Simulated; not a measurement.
# Ca2Ni2N2, HSE06: a self-consistent calculation at fixed positions

Program: an electronic-structure code (development build), plane waves with its own PAW datasets. The cell is strained, with displaced atoms. It was generated, and needn't be a real material.

## Input

Lengths are in Å, energies in eV and positions fractional. Keys for the starting density, mixing and convergence are left out.

```yaml
crystal:
  lattice:
    - [3.625928, -0.015549, -0.072144]
    - [-0.015549, 3.666724, 0.013633]
    - [-0.141222, 0.026686, 7.044721]
  atoms:
    - { symbol: Ca, position: [0.01399, 0.010663, 0.242407] }
    - { symbol: Ca, position: [0.014665, 0.01331, 0.744262] }
    - { symbol: Ni, position: [0.480298, 0.518008, 0.009525], spin: 2.0 }
    - { symbol: Ni, position: [0.516759, 0.495563, 0.493884], spin: -2.0 }
    - { symbol: "N", position: [0.999547, 0.500561, 0.994489] }
    - { symbol: "N", position: [0.494148, 0.980549, 0.505094] }
kpoints:
  mp_grid: { grid: [5, 5, 3], shift: [0, 0, 0] }
magnetization:
  spin_polarized: true
scf:
  occupations: { method: gaussian, width: 0.0988 }
hamiltonian:
  pseudopotentials: { kind: paw }
  xc: hse06
basis:
  ecutwfc: 420
```

## Result

- Free energy: -16081.9962 eV per cell, -2680.3327 eV per atom (its zero depends on the PAW datasets)
- Energy extrapolated to zero smearing: -16081.9962 eV per cell
- Valence electrons: 66
- k-points at the start of the run: 38
- Spin: collinear
- Total spin moment of the cell: about 0.0 μB

Electrons near each atom are the smooth valence density's integral over a sphere (radii in Å: Ca 1.40, Ni 1.38, N 1.02). The spheres may overlap, only waves up to 11 Å⁻¹ are summed, and the values aren't ionic charges. The spin moments are the program's own, from other spheres that don't overlap.

| Atom | Electrons | Spin moment, μB |
|---|---|---|
| Ca 1 | 8.56 | 0.00 |
| Ca 2 | 8.56 | 0.00 |
| Ni 3 | 18.20 | 0.87 |
| Ni 4 | 18.09 | -0.88 |
| N 5 | 4.99 | 0.08 |
| N 6 | 4.96 | -0.07 |

Long-wave Fourier components of the smooth valence density, as its integral over the cell times exp(-iG·r), in electrons:

| h k l | d, Å | Re | Im |
|---|---|---|---|
| 0 0 1 | 7.040 | 0.09 | -1.35 |
| 0 1 0 | 3.667 | -16.3 | 0.81 |
| 1 0 0 | 3.624 | -16.2 | -1.61 |
| 0 0 2 | 3.520 | 24.1 | -1.68 |
| 1 0 -1 | 3.276 | 7.71 | -4.51 |
| 0 1 1 | 3.262 | -7.04 | 2.90 |
| 0 1 -1 | 3.242 | -7.48 | 0.14 |
| 1 0 1 | 3.171 | 7.33 | -1.66 |
| 1 -1 0 | 2.588 | 28.6 | 1.40 |
| 1 0 -2 | 2.577 | -34.1 | 0.39 |
| 1 1 0 | 2.567 | 28.8 | -2.93 |
| 0 1 2 | 2.549 | -33.9 | 1.43 |
| 0 1 -2 | 2.530 | -34.3 | 2.81 |
| 1 0 2 | 2.476 | -33.6 | 0.64 |

This state isn't known to be the ground state.
